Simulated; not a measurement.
# Si2Hf2Ca2, PBE: a self-consistent calculation at fixed positions

Program: an electronic-structure code (development build), plane waves with its own PAW datasets. The cell is a known structure type with other elements put in, then strained and with its atoms displaced. It was generated, and needn't be a real material.

## Input

Lengths are in Å, energies in eV and positions fractional. Keys for the starting density, mixing and convergence are left out.

```yaml
crystal:
  lattice:
    - [4.346027, 0.00085, 0.000469]
    - [0.00085, 4.346665, -0.000283]
    - [0.000785, -0.000474, 7.266632]
  atoms:
    - { symbol: Si, position: [0.251996, 0.244601, 0.732257] }
    - { symbol: Si, position: [0.74463, 0.748091, 0.269826] }
    - { symbol: Hf, position: [0.745318, 0.252827, 0.504631] }
    - { symbol: Hf, position: [0.259259, 0.748796, 0.500013] }
    - { symbol: Ca, position: [0.259809, 0.251111, 0.170117] }
    - { symbol: Ca, position: [0.745705, 0.754289, 0.82825] }
kpoints:
  mp_grid: { grid: [4, 4, 3], shift: [0.5, 0.5, 0.5] }
magnetization:
  spin_polarized: false
scf:
  occupations: { method: fermi_dirac }
  lower_state_search: "off"
hamiltonian:
  pseudopotentials: { kind: paw }
  xc: pbe
basis:
  ecutwfc: 420
```

## Result

- Free energy: -36350.2724 eV per cell, -6058.3787 eV per atom (its zero depends on the PAW datasets)
- Energy extrapolated to zero smearing: -36350.1852 eV per cell
- Valence electrons: 80
- k-points at the start of the run: 24
- Spin: not polarised

Electrons near each atom are the smooth valence density's integral over a sphere (radii in Å: Si 1.40, Hf 1.40, Ca 1.40). The spheres may overlap, only waves up to 11 Å⁻¹ are summed, and the values aren't ionic charges.

| Atom | Electrons |
|---|---|
| Si 1 | 3.44 |
| Si 2 | 3.42 |
| Hf 3 | 24.13 |
| Hf 4 | 24.13 |
| Ca 5 | 8.51 |
| Ca 6 | 8.53 |

Long-wave Fourier components of the smooth valence density, as its integral over the cell times exp(-iG·r), in electrons:

| h k l | d, Å | Re | Im |
|---|---|---|---|
| 0 0 1 | 7.267 | -40.5 | 0.75 |
| 0 1 0 | 4.347 | -0.34 | 0.01 |
| 1 0 0 | 4.346 | -2.61 | 0.04 |
| 0 1 -1 | 3.731 | 7.97 | -0.37 |
| 1 0 1 | 3.730 | -7.08 | 0.13 |
| 0 1 1 | 3.730 | -6.86 | 0.18 |
| 1 0 -1 | 3.729 | 10.0 | -0.32 |
| 0 0 2 | 3.633 | 28.3 | -1.17 |
| 1 1 0 | 3.074 | 21.4 | -0.39 |
| 1 -1 0 | 3.073 | -21.3 | 0.29 |
| 1 1 1 | 2.831 | -37.9 | 1.28 |
| 1 1 -1 | 2.831 | -38.5 | 0.39 |
| 1 -1 1 | 2.830 | 37.7 | -0.77 |
| 1 -1 -1 | 2.830 | 38.5 | 0.14 |

This state isn't known to be the ground state.
